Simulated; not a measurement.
# WGe2, PBEsol +U with spin-orbit coupling: a self-consistent calculation at fixed positions

Program: an electronic-structure code (development build), plane waves with its own PAW datasets. The cell matches entry 1539031 of the Crystallography Open Database, at 0.985 times its volume per atom.

## Input

Lengths are in Å, energies in eV and positions fractional. Keys for the starting density, mixing and convergence are left out.

```yaml
crystal:
  lattice:
    - [0.0, 3.302958, 0.0]
    - [3.302958, 0.0, 0.0]
    - [1.651479, 1.651479, -4.437106]
  atoms:
    - { symbol: W, position: [0.0, 0.0, 0.0] }
    - { symbol: Ge, position: [0.333, 0.333, 0.334] }
    - { symbol: Ge, position: [0.667, 0.667, 0.666] }
kpoints:
  mp_grid: { grid: [6, 6, 4], shift: [0.5, 0.5, 0.0] }
magnetization:
  noncollinear: true
  spin_orbit: true
scf:
  occupations: { method: fermi_dirac }
hamiltonian:
  pseudopotentials: { kind: paw_fr }
  xc: pbesol
  hubbard:
    projectors: all-electron-ortho-atomic
    sites: [{ species: W, l: d, u_eff: 4.66 }]
basis:
  ecutwfc: 420
```

## Result

- Free energy: -18781.9570 eV per cell, -6260.6523 eV per atom (its zero depends on the PAW datasets)
- Energy extrapolated to zero smearing: -18781.9357 eV per cell
- Valence electrons: 42
- k-points at the start of the run: 45
- Spin: spinor wavefunctions, with every site's spin moment under 0.01 μB

Electrons near each atom are the smooth valence density's integral over a sphere (radii in Å: W 1.40, Ge 1.40). The spheres may overlap, only waves up to 11 Å⁻¹ are summed, and the values aren't ionic charges.

| Atom | Electrons |
|---|---|
| W 1 | 12.38 |
| Ge 2 | 13.09 |
| Ge 3 | 13.09 |

Eigenvalues of the Hubbard occupation matrices (spin and orbital together):

- W 1 5d: 0.40 0.40 0.41 0.41 0.50 0.50 0.64 0.64 0.66 0.66

Long-wave Fourier components of the smooth valence density, as its integral over the cell times exp(-iG·r), in electrons:

| h k l | d, Å | Re | Im |
|---|---|---|---|
| 0 0 1 | 4.437 | -1.36 | 0.00 |
| 0 1 0 | 3.095 | -2.20 | 0.00 |
| 0 1 1 | 3.095 | -2.20 | 0.00 |
| 1 0 0 | 3.095 | -2.20 | 0.00 |
| 1 0 1 | 3.095 | -2.20 | 0.00 |
| 1 1 1 | 2.336 | 21.5 | 0.00 |
| 1 -1 0 | 2.336 | 21.5 | 0.00 |
| 0 0 2 | 2.219 | -3.13 | 0.00 |
| 0 1 2 | 2.204 | 20.4 | 0.00 |
| 0 1 -1 | 2.204 | 20.4 | 0.00 |
| 1 0 2 | 2.204 | 20.4 | 0.00 |
| 1 0 -1 | 2.204 | 20.4 | 0.00 |
| 1 1 0 | 2.067 | -3.40 | 0.00 |
| 1 1 2 | 2.067 | -3.40 | 0.00 |

This state isn't known to be the ground state.
